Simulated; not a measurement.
# Yb4Mg2S8, a composed functional: a self-consistent calculation at fixed positions

Program: an electronic-structure code (development build), plane waves with its own PAW datasets. The cell is strained, with displaced atoms. It was generated, and needn't be a real material.

## Input

Lengths are in Å, energies in eV and positions fractional. Keys for the starting density, mixing and convergence are left out.

```yaml
crystal:
  lattice:
    - [0.037195, 5.552618, 5.574059]
    - [5.549349, 0.014392, 5.596862]
    - [5.530645, 5.556717, 0.033096]
  atoms:
    - { symbol: Yb, position: [0.622442, 0.638978, 0.64239] }
    - { symbol: Yb, position: [0.139215, 0.600596, 0.621857] }
    - { symbol: Yb, position: [0.608219, 0.609899, 0.14013] }
    - { symbol: Yb, position: [0.615295, 0.129728, 0.632036] }
    - { symbol: Mg, position: [0.001358, 0.993743, 0.985592] }
    - { symbol: Mg, position: [0.257333, 0.245127, 0.256983] }
    - { symbol: S, position: [0.380525, 0.370079, 0.37641] }
    - { symbol: S, position: [0.368188, 0.869165, 0.890162] }
    - { symbol: S, position: [0.377207, 0.368025, 0.869833] }
    - { symbol: S, position: [0.89716, 0.374764, 0.878793] }
    - { symbol: S, position: [0.859104, 0.382167, 0.377648] }
    - { symbol: S, position: [0.845457, 0.877149, 0.886327] }
    - { symbol: S, position: [0.366699, 0.865879, 0.380192] }
    - { symbol: S, position: [0.881617, 0.86927, 0.396639] }
kpoints:
  mp_grid: { grid: [3, 3, 3], shift: [0.5, 0.5, 0.0] }
magnetization:
  spin_polarized: false
scf:
  occupations: { method: fermi_dirac }
  lower_state_search: "off"
hamiltonian:
  pseudopotentials: { kind: paw }
  xc: { exchange: { pbe: 0.59, rpw86: 0.41 }, correlation: pbe }
basis:
  ecutwfc: 420
```

## Result

- Free energy: -66434.6958 eV per cell, -4745.3354 eV per atom (its zero depends on the PAW datasets)
- Energy extrapolated to zero smearing: -66434.3004 eV per cell
- Valence electrons: 164
- k-points at the start of the run: 14
- Spin: not polarised

Electrons near each atom are the smooth valence density's integral over a sphere (radii in Å: Yb 1.40, Mg 1.40, S 1.32). The spheres may overlap, only waves up to 11 Å⁻¹ are summed, and the values aren't ionic charges.

| Atom | Electrons |
|---|---|
| Yb 1 | 21.93 |
| Yb 2 | 22.03 |
| Yb 3 | 22.01 |
| Yb 4 | 22.00 |
| Mg 5 | 9.05 |
| Mg 6 | 9.04 |
| S 7 | 5.48 |
| S 8 | 5.43 |
| S 9 | 5.39 |
| S 10 | 5.39 |
| S 11 | 5.33 |
| S 12 | 5.34 |
| S 13 | 5.35 |
| S 14 | 5.36 |

Long-wave Fourier components of the smooth valence density, as its integral over the cell times exp(-iG·r), in electrons:

| h k l | d, Å | Re | Im |
|---|---|---|---|
| 1 1 1 | 6.436 | -18.1 | -28.2 |
| 0 1 0 | 6.414 | -24.1 | 19.0 |
| 0 0 1 | 6.385 | -21.4 | 23.0 |
| 1 0 0 | 6.379 | -26.3 | 17.4 |
| 1 1 0 | 5.569 | 0.25 | 0.83 |
| 1 0 1 | 5.547 | -0.62 | 1.50 |
| 0 1 1 | 5.521 | 1.78 | 1.89 |
| 1 2 1 | 3.941 | 15.3 | 14.7 |
| 2 1 1 | 3.934 | 15.2 | 5.35 |
| 0 1 -1 | 3.926 | 15.7 | -1.12 |
| 1 1 2 | 3.920 | 16.0 | 6.68 |
| 1 -1 0 | 3.907 | 16.0 | 3.92 |
| 1 0 -1 | 3.901 | 15.6 | 1.39 |
| 2 2 1 | 3.366 | 26.8 | -35.6 |

This state isn't known to be the ground state.
